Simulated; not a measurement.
# Zn2GaMnS4, PBEsol with spin-orbit coupling: a self-consistent calculation at fixed positions

Program: an electronic-structure code (development build), plane waves with its own PAW datasets. The cell is a known structure type with other elements put in, at an estimated volume. It was generated, and needn't be a real material.

## Input

Lengths are in Å, energies in eV and positions fractional. Keys for the starting density, mixing and convergence are left out.

```yaml
crystal:
  lattice:
    - [0.0, 5.37944873, 0.0]
    - [5.37944873, 0.0, 0.0]
    - [2.68972437, 2.68972437, -5.31028228]
  atoms:
    - { symbol: Zn, position: [0.75, 0.25, 0.5] }
    - { symbol: Zn, position: [0.25, 0.75, 0.5] }
    - { symbol: Ga, position: [0.0, 0.0, 0.0] }
    - { symbol: Mn, position: [0.5, 0.5, 0.0], spin: 4.5, spin_axis: [0.0, 1.0, 0.0] }
    - { symbol: S, position: [0.62745, 0.62745, 0.25288] }
    - { symbol: S, position: [0.37255, 0.88033, 0.74712] }
    - { symbol: S, position: [0.11967, 0.11967, 0.25288] }
    - { symbol: S, position: [0.88033, 0.37255, 0.74712] }
kpoints:
  mp_grid: { grid: [4, 4, 4], shift: [0.0, 0.0, 0.0] }
magnetization:
  noncollinear: true
  spin_orbit: true
scf:
  occupations: { method: methfessel_paxton, width: 0.0119 }
hamiltonian:
  pseudopotentials: { kind: paw_fr }
  xc: pbesol
basis:
  ecutwfc: 420
```

## Result

- Free energy: -17718.3597 eV per cell, -2214.7950 eV per atom (its zero depends on the PAW datasets)
- Energy extrapolated to zero smearing: -17718.3597 eV per cell
- Valence electrons: 76
- k-points at the start of the run: 26
- Spin: spinor wavefunctions
- Total spin moment of the cell: about (0.0, 4.0, 0.0) μB

Electrons near each atom are the smooth valence density's integral over a sphere (radii in Å: Zn 1.40, Ga 1.40, Mn 1.40, S 1.32). The spheres may overlap, only waves up to 11 Å⁻¹ are summed, and the values aren't ionic charges. The spin moments are the program's own, under a smooth weight round each atom that overlaps its neighbours', so an atom can show some of a neighbour's spin and they needn't add up to the total.

| Atom | Electrons | Spin moment (x, y, z), μB |
|---|---|---|
| Zn 1 | 11.56 | 0.00, 0.02, 0.00 |
| Zn 2 | 11.56 | 0.00, 0.02, 0.00 |
| Ga 3 | 12.35 | 0.00, -0.02, 0.00 |
| Mn 4 | 14.45 | 0.00, 3.40, 0.00 |
| S 5 | 5.48 | 0.00, 0.05, 0.00 |
| S 6 | 5.48 | 0.00, 0.05, 0.00 |
| S 7 | 5.48 | 0.00, 0.05, 0.00 |
| S 8 | 5.48 | 0.00, 0.05, 0.00 |

Long-wave Fourier components of the smooth valence density, as its integral over the cell times exp(-iG·r), in electrons:

| h k l | d, Å | Re | Im |
|---|---|---|---|
| 0 0 1 | 5.310 | 3.10 | 0.00 |
| 0 1 1 | 4.799 | -1.52 | 0.00 |
| 1 0 1 | 4.799 | -1.52 | 0.00 |
| 0 1 0 | 4.799 | -1.52 | 0.00 |
| 1 0 0 | 4.799 | -1.52 | 0.00 |
| 1 1 1 | 3.804 | 3.07 | 0.00 |
| 1 -1 0 | 3.804 | 3.07 | 0.00 |
| 1 1 0 | 3.092 | 36.8 | -11.1 |
| 1 1 2 | 3.092 | 36.8 | 11.1 |
| 1 -1 1 | 3.092 | 36.8 | -11.1 |
| 1 -1 -1 | 3.092 | 36.8 | 11.1 |
| 0 1 2 | 2.957 | -1.55 | 0.00 |
| 0 1 -1 | 2.957 | -1.55 | 0.00 |
| 1 0 2 | 2.957 | -1.55 | 0.00 |

This state isn't known to be the ground state.
